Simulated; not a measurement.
# Cs4F10Ge2, a composed functional: a self-consistent calculation at fixed positions

Program: an electronic-structure code (development build), plane waves with its own PAW datasets. The cell is a known structure type with other elements put in, then strained and with its atoms displaced. It was generated, and needn't be a real material.

## Input

Lengths are in Å, energies in eV and positions fractional. Keys for the starting density, mixing and convergence are left out.

```yaml
crystal:
  lattice:
    - [6.646068, 0.043415, 0.196272]
    - [3.275568, -6.663909, 0.241463]
    - [-0.20398, 0.136242, -6.28409]
  atoms:
    - { symbol: Cs, position: [0.774956, 0.49867, 0.746233] }
    - { symbol: Cs, position: [0.241473, 0.522656, 0.235526] }
    - { symbol: F, position: [0.352115, 0.736888, 0.939597] }
    - { symbol: F, position: [0.6172, 0.243295, 0.477962] }
    - { symbol: F, position: [0.124299, 0.253745, 0.04491] }
    - { symbol: F, position: [0.905776, 0.7951, 0.536905] }
    - { symbol: F, position: [0.647283, 0.215001, 0.003435] }
    - { symbol: F, position: [0.362798, 0.768566, 0.517358] }
    - { symbol: F, position: [0.905538, 0.758334, 0.949051] }
    - { symbol: F, position: [0.100647, 0.245876, 0.451284] }
    - { symbol: F, position: [0.232245, 0.540676, 0.775898] }
    - { symbol: F, position: [0.7628, 0.4503, 0.24071] }
    - { symbol: Cs, position: [0.602809, 0.866033, 0.235451] }
    - { symbol: Cs, position: [0.411425, 0.154661, 0.742314] }
    - { symbol: Ge, position: [0.08118, 0.821871, 0.778383] }
    - { symbol: Ge, position: [0.918807, 0.181447, 0.27221] }
kpoints:
  mp_grid: { grid: [3, 3, 3], shift: [0.0, 0.5, 0.0] }
magnetization:
  spin_polarized: false
scf:
  occupations: { method: gaussian, width: 0.0291 }
  lower_state_search: "off"
hamiltonian:
  pseudopotentials: { kind: paw }
  xc:
    exchange: { pbe: { weight: 1.0, kappa: 1.094, mu: 0.1476 } }
    correlation: lyp
basis:
  ecutwfc: 420
```

## Result

- Free energy: -38950.3730 eV per cell, -2434.3983 eV per atom (its zero depends on the PAW datasets)
- Energy extrapolated to zero smearing: -38950.3688 eV per cell
- Valence electrons: 134
- k-points at the start of the run: 14
- Spin: not polarised

Electrons near each atom are the smooth valence density's integral over a sphere (radii in Å: Cs 1.40, F 0.96, Ge 1.40). The spheres may overlap, only waves up to 11 Å⁻¹ are summed, and the values aren't ionic charges.

| Atom | Electrons |
|---|---|
| Cs 1 | 6.74 |
| Cs 2 | 6.74 |
| F 3 | 6.70 |
| F 4 | 6.65 |
| F 5 | 6.67 |
| F 6 | 6.68 |
| F 7 | 6.64 |
| F 8 | 6.61 |
| F 9 | 6.74 |
| F 10 | 6.75 |
| F 11 | 6.75 |
| F 12 | 6.73 |
| Cs 13 | 6.76 |
| Cs 14 | 6.81 |
| Ge 15 | 13.53 |
| Ge 16 | 13.27 |

Long-wave Fourier components of the smooth valence density, as its integral over the cell times exp(-iG·r), in electrons:

| h k l | d, Å | Re | Im |
|---|---|---|---|
| 0 1 0 | 6.680 | -3.38 | -0.44 |
| 0 0 1 | 6.271 | 2.20 | 1.74 |
| 1 0 0 | 5.981 | 16.8 | -1.43 |
| 1 1 0 | 5.906 | 14.2 | 5.03 |
| 0 1 -1 | 4.675 | 22.5 | 3.80 |
| 0 1 1 | 4.476 | -28.6 | 3.39 |
| 1 1 -1 | 4.470 | 20.1 | 3.44 |
| 1 0 -1 | 4.409 | -16.4 | -1.64 |
| 1 0 1 | 4.251 | 18.7 | -3.14 |
| 1 1 1 | 4.147 | -22.0 | 5.70 |
| 1 -1 0 | 3.725 | -11.3 | 1.15 |
| 1 2 0 | 3.671 | -15.0 | 7.39 |
| 0 2 0 | 3.340 | -41.7 | 1.09 |
| 2 1 0 | 3.318 | 1.54 | -0.27 |

This state isn't known to be the ground state.
